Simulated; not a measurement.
# MgCNi3, PBEsol: a self-consistent calculation at fixed positions

Program: an electronic-structure code (development build), plane waves with its own PAW datasets. The cell is strained, with displaced atoms. It was generated, and needn't be a real material.

## Input

Lengths are in Å, energies in eV and positions fractional. Keys for the starting density, mixing and convergence are left out.

```yaml
crystal:
  lattice:
    - [3.842268, -0.000274, 0.058724]
    - [-0.000274, 3.830249, 0.044171]
    - [0.058724, 0.044171, 3.693627]
  atoms:
    - { symbol: Mg, position: [0.994342, 0.017842, 0.003843] }
    - { symbol: C, position: [0.499267, 0.498808, 0.48853] }
    - { symbol: Ni, position: [0.990127, 0.4925, 0.503664], spin: 2, spin_axis: [-0.85284, -0.22561, -0.47091] }
    - { symbol: Ni, position: [0.498489, 0.009862, 0.503667], spin: 2, spin_axis: [0.8296, 0.03798, 0.55707] }
    - { symbol: Ni, position: [0.499881, 0.503423, 0.005752], spin: 2, spin_axis: [-0.41761, 0.89924, 0.13028] }
kpoints:
  mp_grid: { grid: [5, 5, 5], shift: [0.0, 0.5, 0.5] }
magnetization:
  noncollinear: true
  spin_orbit: false
scf:
  occupations: { method: fermi_dirac, width: 0.0199 }
hamiltonian:
  pseudopotentials: { kind: paw }
  xc: pbesol
basis:
  ecutwfc: 420
```

## Result

- Free energy: -19574.3649 eV per cell, -3914.8730 eV per atom (its zero depends on the PAW datasets)
- Energy extrapolated to zero smearing: -19574.3621 eV per cell
- Valence electrons: 68
- k-points at the start of the run: 125
- Spin: spinor wavefunctions
- Total spin moment of the cell: about (-0.1, 0.2, 0.1) μB

Electrons near each atom are the smooth valence density's integral over a sphere (radii in Å: Mg 1.40, C 1.06, Ni 1.38). The spheres may overlap, only waves up to 11 Å⁻¹ are summed, and the values aren't ionic charges. The spin moments are the program's own, under a smooth weight round each atom that overlaps its neighbours', so an atom can show some of a neighbour's spin and they needn't add up to the total.

| Atom | Electrons | Spin moment (x, y, z), μB |
|---|---|---|
| Mg 1 | 9.28 | 0.00, 0.00, 0.00 |
| C 2 | 4.20 | -0.01, 0.03, 0.01 |
| Ni 3 | 18.21 | -0.02, 0.04, 0.01 |
| Ni 4 | 18.22 | -0.02, 0.04, 0.01 |
| Ni 5 | 18.43 | -0.04, 0.09, 0.03 |

Long-wave Fourier components of the smooth valence density, as its integral over the cell times exp(-iG·r), in electrons:

| h k l | d, Å | Re | Im |
|---|---|---|---|
| 1 0 0 | 3.841 | -10.0 | 1.06 |
| 0 1 0 | 3.829 | -10.0 | -2.24 |
| 0 0 1 | 3.692 | -9.81 | -0.25 |
| 1 -1 0 | 2.713 | -4.18 | 0.16 |
| 1 1 0 | 2.711 | -4.06 | -1.50 |
| 1 0 1 | 2.704 | -4.11 | 0.02 |
| 0 1 1 | 2.689 | -4.11 | 1.41 |
| 0 1 -1 | 2.627 | -4.13 | 0.47 |
| 1 0 -1 | 2.621 | -4.05 | -0.89 |
| 1 1 1 | 2.226 | 38.5 | -1.28 |
| 1 -1 1 | 2.192 | 38.2 | 0.94 |
| 1 -1 -1 | 2.180 | 38.0 | 3.30 |
| 1 1 -1 | 2.146 | 37.6 | 1.08 |
| 2 0 0 | 1.920 | 36.8 | 1.87 |

This state isn't known to be the ground state.
